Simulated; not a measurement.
# F6ZnPd, a composed functional: a self-consistent calculation at fixed positions

Program: an electronic-structure code (development build), plane waves with its own PAW datasets. The cell is a known structure type with other elements put in, at an estimated volume. It was generated, and needn't be a real material.

## Input

Lengths are in Å, energies in eV and positions fractional. Keys for the starting density, mixing and convergence are left out.

```yaml
crystal:
  lattice:
    - [2.474979, 4.286784, 0.0]
    - [-2.474979, 4.286784, 0.0]
    - [0.0, -2.857856, 4.466225]
  atoms:
    - { symbol: F, position: [0.244, 0.624, 0.775] }
    - { symbol: F, position: [0.907, 0.244, 0.775] }
    - { symbol: F, position: [0.624, 0.907, 0.775] }
    - { symbol: F, position: [0.756, 0.376, 0.225] }
    - { symbol: F, position: [0.093, 0.756, 0.225] }
    - { symbol: F, position: [0.376, 0.093, 0.225] }
    - { symbol: Zn, position: [0.5, 0.5, 0.5] }
    - { symbol: Pd, position: [0.0, 0.0, 0.0] }
kpoints:
  mp_grid: { grid: [3, 3, 2], shift: [0, 0, 0] }
magnetization:
  spin_polarized: false
scf:
  occupations: { method: fermi_dirac }
hamiltonian:
  pseudopotentials: { kind: paw }
  xc:
    exchange: pbe
    correlation: pbe
    exx: { coeff: 0.405, omega: 0.161 }
basis:
  ecutwfc: 420
```

## Result

The hybrid ran on the mesh above. Its free energy and density were then corrected to a 5×5×4 mesh, by adding the change that a PBE run showed between the two meshes.

- Free energy: -15140.9476 eV per cell, -1892.6184 eV per atom (its zero depends on the PAW datasets)
- Valence electrons: 72
- k-points at the start of the run: 10
- Spin: not polarised

Electrons near each atom are the smooth valence density's integral over a sphere (radii in Å: F 0.96, Zn 1.40, Pd 1.40). The spheres may overlap, only waves up to 11 Å⁻¹ are summed, and the values aren't ionic charges.

| Atom | Electrons |
|---|---|
| F 1 | 6.82 |
| F 2 | 6.82 |
| F 3 | 6.82 |
| F 4 | 6.82 |
| F 5 | 6.82 |
| F 6 | 6.82 |
| Zn 7 | 11.28 |
| Pd 8 | 18.92 |

Long-wave Fourier components of the smooth valence density, as its integral over the cell times exp(-iG·r), in electrons:

| h k l | d, Å | Re | Im |
|---|---|---|---|
| 0 0 1 | 4.466 | 10.3 | 0.00 |
| 0 1 0 | 4.083 | 6.03 | 0.00 |
| 1 0 0 | 4.083 | 6.03 | 0.00 |
| 1 1 -1 | 4.083 | 6.03 | 0.00 |
| 0 1 -1 | 3.611 | 24.9 | 0.00 |
| 1 0 -1 | 3.611 | 24.9 | 0.00 |
| 1 1 0 | 3.611 | 24.9 | 0.00 |
| 0 1 1 | 2.639 | 15.6 | 0.00 |
| 1 0 1 | 2.639 | 15.6 | 0.00 |
| 1 1 -2 | 2.639 | 15.6 | 0.00 |
| 1 2 -1 | 2.475 | 2.99 | 0.00 |
| 2 1 -1 | 2.475 | 2.99 | 0.00 |
| 1 -1 0 | 2.475 | 2.99 | 0.00 |
| 0 1 -2 | 2.272 | 0.78 | 0.00 |

This state isn't known to be the ground state.
